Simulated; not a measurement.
# Ga4Sc, r2SCAN: a self-consistent calculation at fixed positions

Program: an electronic-structure code (development build), plane waves with its own PAW datasets. The cell is a known structure type with other elements put in, then strained and with its atoms displaced. It was generated, and needn't be a real material.

## Input

Lengths are in Å, energies in eV and positions fractional. Keys for the starting density, mixing and convergence are left out.

```yaml
crystal:
  lattice:
    - [0.02009, 0.007574, 4.097077]
    - [3.287626, -3.22632, 2.05865]
    - [3.260835, 3.219619, -2.026189]
  atoms:
    - { symbol: Ga, position: [0.357574, 0.841268, 0.667676] }
    - { symbol: Ga, position: [0.221373, 0.447742, 0.800618] }
    - { symbol: Ga, position: [0.742938, 0.194863, 0.397404] }
    - { symbol: Ga, position: [0.73654, 0.635808, 0.163187] }
    - { symbol: Sc, position: [0.948346, 0.048309, 0.985889] }
kpoints:
  mp_grid: { grid: [5, 4, 4], shift: [0.5, 0.5, 0.0] }
magnetization:
  spin_polarized: false
scf:
  occupations: { method: fermi_dirac }
  lower_state_search: "off"
hamiltonian:
  pseudopotentials: { kind: paw }
  xc: r2scan
basis:
  ecutwfc: 500
```

## Result

- Free energy: -17301.2523 eV per cell, -3460.2505 eV per atom (its zero depends on the PAW datasets)
- Energy extrapolated to zero smearing: -17301.2030 eV per cell
- Valence electrons: 63
- k-points at the start of the run: 40
- Spin: not polarised

Electrons near each atom are the smooth valence density's integral over a sphere (radii in Å: Ga 1.40, Sc 1.40). The spheres may overlap, only waves up to 11 Å⁻¹ are summed, and the values aren't ionic charges.

| Atom | Electrons |
|---|---|
| Ga 1 | 12.29 |
| Ga 2 | 12.16 |
| Ga 3 | 12.21 |
| Ga 4 | 12.17 |
| Sc 5 | 9.79 |

Long-wave Fourier components of the smooth valence density, as its integral over the cell times exp(-iG·r), in electrons:

| h k l | d, Å | Re | Im |
|---|---|---|---|
| 0 1 0 | 4.601 | 0.19 | 1.08 |
| 0 0 1 | 4.592 | 3.34 | 4.72 |
| 1 1 0 | 3.489 | 7.76 | -3.87 |
| 1 0 0 | 3.465 | 1.09 | 4.58 |
| 1 0 -1 | 3.458 | -19.6 | 2.40 |
| 1 1 -1 | 3.453 | -2.88 | 1.63 |
| 0 1 1 | 3.274 | -7.89 | 3.88 |
| 0 1 -1 | 3.227 | -1.68 | 3.98 |
| 1 1 1 | 2.388 | -9.16 | -0.10 |
| 1 2 0 | 2.387 | 31.6 | -14.9 |
| 1 0 1 | 2.371 | 31.4 | -1.73 |
| 1 -1 -1 | 2.371 | 28.2 | 6.83 |
| 1 2 -1 | 2.366 | -0.28 | -0.35 |
| 1 0 -2 | 2.365 | 7.61 | 3.31 |

This state isn't known to be the ground state.
